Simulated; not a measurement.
# NaCl, PBE: a self-consistent calculation at fixed positions

Program: an electronic-structure code (development build), plane waves with its own PAW datasets. The cell is a known structure type with other elements put in, then strained and with its atoms displaced. It was generated, and needn't be a real material.

## Input

Lengths are in Å, energies in eV and positions fractional. Keys for the starting density, mixing and convergence are left out.

```yaml
crystal:
  lattice:
    - [-0.097942, 2.939956, 2.945409]
    - [2.981302, -0.074421, 2.921888]
    - [3.004162, 2.939295, -0.097281]
  atoms:
    - { symbol: Na, position: [0.004199, 0.007923, 0.028021] }
    - { symbol: Cl, position: [0.528462, 0.466672, 0.45351] }
kpoints:
  mp_grid: { grid: [5, 5, 5], shift: [0.5, 0.0, 0.5] }
magnetization:
  spin_polarized: false
scf:
  occupations: { method: cold, width: 0.2086 }
  lower_state_search: "off"
hamiltonian:
  pseudopotentials: { kind: paw }
  xc: pbe
basis:
  ecutwfc: 420
```

## Result

- Free energy: -2569.4485 eV per cell, -1284.7242 eV per atom (its zero depends on the PAW datasets)
- Energy extrapolated to zero smearing: -2569.4485 eV per cell
- Valence electrons: 16
- k-points at the start of the run: 63
- Spin: not polarised

Electrons near each atom are the smooth valence density's integral over a sphere (radii in Å: Na 1.40, Cl 1.28). The spheres may overlap, only waves up to 11 Å⁻¹ are summed, and the values aren't ionic charges.

| Atom | Electrons |
|---|---|
| Na 1 | 8.17 |
| Cl 2 | 6.21 |

Long-wave Fourier components of the smooth valence density, as its integral over the cell times exp(-iG·r), in electrons:

| h k l | d, Å | Re | Im |
|---|---|---|---|
| 0 0 1 | 3.509 | 2.77 | -2.50 |
| 1 0 0 | 3.509 | 2.76 | 0.59 |
| 0 1 0 | 3.474 | 2.80 | -1.25 |
| 1 1 1 | 3.360 | 2.81 | -3.06 |
| 0 1 1 | 3.039 | 9.67 | 0.24 |
| 1 1 0 | 2.980 | 10.1 | -0.40 |
| 1 0 1 | 2.975 | 9.97 | -0.94 |
| 1 0 -1 | 2.172 | 7.17 | 0.04 |
| 1 -1 0 | 2.154 | 7.22 | -0.52 |
| 0 1 -1 | 2.133 | 7.22 | 0.56 |
| 1 1 2 | 2.099 | 6.33 | -1.38 |
| 1 2 1 | 2.086 | 6.60 | -0.84 |
| 2 1 1 | 2.079 | 6.81 | -1.29 |
| 1 -1 -1 | 1.855 | 4.16 | 1.61 |

This state isn't known to be the ground state.
